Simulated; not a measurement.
# Cu3SbSe4, r2SCAN +U: a self-consistent calculation at fixed positions

Program: an electronic-structure code (development build), plane waves with its own PAW datasets. The cell is strained, with displaced atoms. It was generated, and needn't be a real material.

## Input

Lengths are in Å, energies in eV and positions fractional. Keys for the starting density, mixing and convergence are left out.

```yaml
crystal:
  lattice:
    - [0.062133, 5.849713, 0.101259]
    - [5.704597, 0.062133, -0.013736]
    - [2.89705, 2.855038, -5.677694]
  atoms:
    - { symbol: Cu, position: [0.508534, 0.515799, 0.994658] }
    - { symbol: Sb, position: [0.014224, 0.000932, 0.985715] }
    - { symbol: Se, position: [0.616213, 0.610542, 0.239255] }
    - { symbol: Se, position: [0.379647, 0.860153, 0.753099] }
    - { symbol: Se, position: [0.12467, 0.141642, 0.24959] }
    - { symbol: Se, position: [0.890261, 0.418606, 0.711944] }
    - { symbol: Cu, position: [0.733103, 0.220647, 0.512612] }
    - { symbol: Cu, position: [0.255557, 0.767323, 0.503107] }
kpoints:
  mp_grid: { grid: [4, 4, 3], shift: [0.0, 0.5, 0.0] }
magnetization:
  spin_polarized: true
scf:
  occupations: { method: cold, width: 0.0104 }
hamiltonian:
  pseudopotentials: { kind: paw }
  xc: r2scan
  hubbard:
    projectors: all-electron-ortho-atomic
    sites:
      - { species: Cu, l: d, u_eff: 3.14 }
      - { species: Se, l: p, u_eff: 0.0 }
    v: [{ species: [Cu, Se], l: [d, p], v: 0.92, r_cut: 2.752 }]
basis:
  ecutwfc: 500
```

## Result

- Free energy: -48305.9658 eV per cell, -6038.2457 eV per atom (its zero depends on the PAW datasets)
- Energy extrapolated to zero smearing: -48305.9658 eV per cell
- Valence electrons: 136
- k-points at the start of the run: 24
- Spin: collinear, with every site's spin moment under 0.01 μB

Electrons near each atom are the smooth valence density's integral over a sphere (radii in Å: Cu 1.40, Sb 1.40, Se 1.40). The spheres may overlap, only waves up to 11 Å⁻¹ are summed, and the values aren't ionic charges.

| Atom | Electrons |
|---|---|
| Cu 1 | 18.63 |
| Sb 2 | 13.02 |
| Se 3 | 15.06 |
| Se 4 | 15.23 |
| Se 5 | 15.07 |
| Se 6 | 15.05 |
| Cu 7 | 18.47 |
| Cu 8 | 18.51 |

Long-wave Fourier components of the smooth valence density, as the integral over the cell of the density times exp(-iG·r), in electrons:

| h k l | d, Å | Re | Im |
|---|---|---|---|
| 0 0 1 | 5.719 | -7.12 | 3.02 |
| 1 0 0 | 5.281 | -7.51 | -1.45 |
| 1 0 1 | 5.133 | -6.81 | -0.52 |
| 0 1 1 | 5.115 | -12.8 | 3.55 |
| 0 1 0 | 5.093 | -5.29 | 3.78 |
| 1 1 1 | 4.127 | -4.98 | -5.33 |
| 1 -1 0 | 4.039 | -5.45 | 0.13 |
| 1 1 0 | 3.380 | 51.6 | -46.8 |
| 1 -1 -1 | 3.344 | 57.0 | 46.2 |
| 1 1 2 | 3.314 | 51.0 | 44.3 |
| 1 -1 1 | 3.256 | 59.1 | -44.8 |
| 1 0 -1 | 3.246 | -6.09 | -2.11 |
| 0 1 2 | 3.178 | -2.38 | 5.67 |
| 0 1 -1 | 3.162 | -4.31 | 3.43 |

This state isn't known to be the ground state.
